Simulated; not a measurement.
# Cu3SbSe4, LDA: a self-consistent calculation at fixed positions

Program: an electronic-structure code (development build), plane waves with its own PAW datasets. The cell is disordered. It was generated, and needn't be a real material.

## Input

Lengths are in Å, energies in eV and positions fractional. Keys for the starting density, mixing and convergence are left out.

```yaml
crystal:
  lattice:
    - [5.166449, 0.32944, 0.498164]
    - [-0.623141, 4.873203, -0.028094]
    - [-0.717272, 0.331743, 7.62816]
  atoms:
    - { symbol: Cu, position: [0.398367, 0.515938, 0.539506] }
    - { symbol: Sb, position: [0.868311, 0.462331, 0.320061] }
    - { symbol: Se, position: [0.998484, 0.104079, 0.625122] }
    - { symbol: Se, position: [0.347279, 0.263215, 0.208125] }
    - { symbol: Se, position: [0.496576, 0.999297, 0.722148] }
    - { symbol: Se, position: [0.698349, 0.456949, 0.883724] }
    - { symbol: Cu, position: [0.718433, 0.937807, 0.084757] }
    - { symbol: Cu, position: [0.19486, 0.703561, 0.983935] }
kpoints:
  mp_grid: { grid: [4, 4, 3], shift: [0.5, 0.5, 0.0] }
magnetization:
  spin_polarized: false
scf:
  occupations: { method: fermi_dirac }
  lower_state_search: "off"
hamiltonian:
  pseudopotentials: { kind: paw }
  xc: lda
basis:
  ecutwfc: 420
```

## Result

- Free energy: -47530.9488 eV per cell, -5941.3686 eV per atom (its zero depends on the PAW datasets)
- Energy extrapolated to zero smearing: -47530.8674 eV per cell
- Valence electrons: 136
- k-points at the start of the run: 24
- Spin: not polarised

Electrons near each atom are the smooth valence density's integral over a sphere (radii in Å: Cu 1.40, Sb 1.40, Se 1.40). The spheres may overlap, only waves up to 11 Å⁻¹ are summed, and the values aren't ionic charges.

| Atom | Electrons |
|---|---|
| Cu 1 | 18.06 |
| Sb 2 | 12.85 |
| Se 3 | 14.74 |
| Se 4 | 14.75 |
| Se 5 | 14.75 |
| Se 6 | 14.71 |
| Cu 7 | 18.09 |
| Cu 8 | 18.00 |

Long-wave Fourier components of the smooth valence density, as its integral over the cell times exp(-iG·r), in electrons:

| h k l | d, Å | Re | Im |
|---|---|---|---|
| 0 0 1 | 7.660 | 12.1 | 5.61 |
| 1 0 0 | 5.190 | -15.4 | 0.97 |
| 0 1 0 | 4.897 | -7.46 | -3.69 |
| 1 0 1 | 4.313 | 1.71 | 3.89 |
| 1 0 -1 | 4.280 | -0.84 | 17.8 |
| 0 1 1 | 4.222 | 3.93 | 30.2 |
| 0 1 -1 | 4.036 | 15.3 | 10.0 |
| 0 0 2 | 3.830 | 9.75 | -20.8 |
| 1 -1 0 | 3.681 | -0.86 | 8.49 |
| 1 1 0 | 3.453 | 7.43 | 11.7 |
| 1 -1 -1 | 3.360 | -19.0 | -3.47 |
| 1 -1 1 | 3.278 | -23.7 | -17.7 |
| 1 1 1 | 3.197 | 6.82 | 35.8 |
| 1 1 -1 | 3.101 | -21.9 | -4.99 |

This state isn't known to be the ground state.
